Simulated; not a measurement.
# In3Ho, RPBE: a self-consistent calculation at fixed positions

Program: an electronic-structure code (development build), plane waves with its own PAW datasets. The cell is a known structure type with other elements put in, at an estimated volume. It was generated, and needn't be a real material.

## Input

Lengths are in Å, energies in eV and positions fractional. Keys for the starting density, mixing and convergence are left out.

```yaml
crystal:
  lattice:
    - [4.590103, 0.0, 0.0]
    - [0.0, 4.590103, 0.0]
    - [0.0, 0.0, 4.590103]
  atoms:
    - { symbol: In, position: [0.0, 0.5, 0.5] }
    - { symbol: In, position: [0.5, 0.0, 0.5] }
    - { symbol: In, position: [0.5, 0.5, 0.0] }
    - { symbol: Ho, position: [0.0, 0.0, 0.0] }
kpoints:
  mp_grid: { grid: [4, 4, 4], shift: [0.0, 0.0, 0.0] }
magnetization:
  spin_polarized: false
scf:
  occupations: { method: cold, width: 0.0114 }
  lower_state_search: "off"
hamiltonian:
  pseudopotentials: { kind: paw }
  xc: rpbe
basis:
  ecutwfc: 420
```

## Result

- Free energy: -28148.2748 eV per cell, -7037.0687 eV per atom (its zero depends on the PAW datasets)
- Energy extrapolated to zero smearing: -28148.2753 eV per cell
- Valence electrons: 60
- k-points at the start of the run: 10
- Spin: not polarised

Electrons near each atom are the smooth valence density's integral over a sphere (radii in Å: In 1.40, Ho 1.40). The spheres may overlap, only waves up to 11 Å⁻¹ are summed, and the values aren't ionic charges.

| Atom | Electrons |
|---|---|
| In 1 | 11.49 |
| In 2 | 11.49 |
| In 3 | 11.49 |
| Ho 4 | 18.98 |

Long-wave Fourier components of the smooth valence density, as its integral over the cell times exp(-iG·r), in electrons:

| h k l | d, Å | Re | Im |
|---|---|---|---|
| 0 0 1 | 4.590 | 6.94 | 0.00 |
| 0 1 0 | 4.590 | 6.94 | 0.00 |
| 1 0 0 | 4.590 | 6.94 | 0.00 |
| 0 1 1 | 3.246 | 6.15 | 0.00 |
| 0 1 -1 | 3.246 | 6.15 | 0.00 |
| 1 0 1 | 3.246 | 6.15 | 0.00 |
| 1 0 -1 | 3.246 | 6.15 | 0.00 |
| 1 1 0 | 3.246 | 6.15 | 0.00 |
| 1 -1 0 | 3.246 | 6.15 | 0.00 |
| 1 1 1 | 2.650 | 32.4 | 0.00 |
| 1 1 -1 | 2.650 | 32.4 | 0.00 |
| 1 -1 1 | 2.650 | 32.4 | 0.00 |
| 1 -1 -1 | 2.650 | 32.4 | 0.00 |
| 0 0 2 | 2.295 | 28.0 | 0.00 |

A later search on this cell and these settings reached a state 1.0 meV per atom lower, so the state above isn't the ground state.
